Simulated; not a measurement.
# NaKH3, a composed functional: a self-consistent calculation at fixed positions

Program: an electronic-structure code (development build), plane waves with its own PAW datasets. The cell is a known structure type with other elements put in, at an estimated volume. It was generated, and needn't be a real material.

## Input

Lengths are in Å, energies in eV and positions fractional. Keys for the starting density, mixing and convergence are left out.

```yaml
crystal:
  lattice:
    - [3.831825, 0.0, 0.0]
    - [0.0, 3.831825, 0.0]
    - [0.0, 0.0, 3.831825]
  atoms:
    - { symbol: Na, position: [0.5, 0.5, 0.5] }
    - { symbol: K, position: [0.0, 0.0, 0.0] }
    - { symbol: H, position: [0.0, 0.0, 0.5] }
    - { symbol: H, position: [0.5, 0.0, 0.0] }
    - { symbol: H, position: [0.0, 0.5, 0.0] }
kpoints:
  mp_grid: { grid: [5, 5, 5], shift: [0.5, 0.5, 0.5] }
magnetization:
  spin_polarized: false
scf:
  occupations: { method: fermi_dirac, width: 0.0422 }
  lower_state_search: "off"
hamiltonian:
  pseudopotentials: { kind: paw }
  xc: { exchange: { slater: 0.42, rpbe: 0.58 }, correlation: pbe }
basis:
  ecutwfc: 420
```

## Result

- Free energy: -3030.3195 eV per cell, -606.0639 eV per atom (its zero depends on the PAW datasets)
- Energy extrapolated to zero smearing: -3030.3109 eV per cell
- Valence electrons: 21
- k-points at the start of the run: 10
- Spin: not polarised

Electrons near each atom are the smooth valence density's integral over a sphere (radii in Å: Na 1.40, K 1.40, H 0.66). The spheres may overlap, only waves up to 11 Å⁻¹ are summed, and the values aren't ionic charges.

| Atom | Electrons |
|---|---|
| Na 1 | 8.23 |
| K 2 | 8.44 |
| H 3 | 0.63 |
| H 4 | 0.63 |
| H 5 | 0.63 |

Long-wave Fourier components of the smooth valence density, as its integral over the cell times exp(-iG·r), in electrons:

| h k l | d, Å | Re | Im |
|---|---|---|---|
| 0 0 1 | 3.832 | -0.22 | 0.00 |
| 0 1 0 | 3.832 | -0.22 | 0.00 |
| 1 0 0 | 3.832 | -0.22 | 0.00 |
| 0 1 1 | 2.709 | 10.2 | 0.00 |
| 0 1 -1 | 2.709 | 10.2 | 0.00 |
| 1 0 1 | 2.709 | 10.2 | 0.00 |
| 1 0 -1 | 2.709 | 10.2 | 0.00 |
| 1 1 0 | 2.709 | 10.2 | 0.00 |
| 1 -1 0 | 2.709 | 10.2 | 0.00 |
| 1 1 1 | 2.212 | -3.80 | 0.00 |
| 1 1 -1 | 2.212 | -3.80 | 0.00 |
| 1 -1 1 | 2.212 | -3.80 | 0.00 |
| 1 -1 -1 | 2.212 | -3.80 | 0.00 |
| 0 0 2 | 1.916 | 9.18 | 0.00 |

This state isn't known to be the ground state.
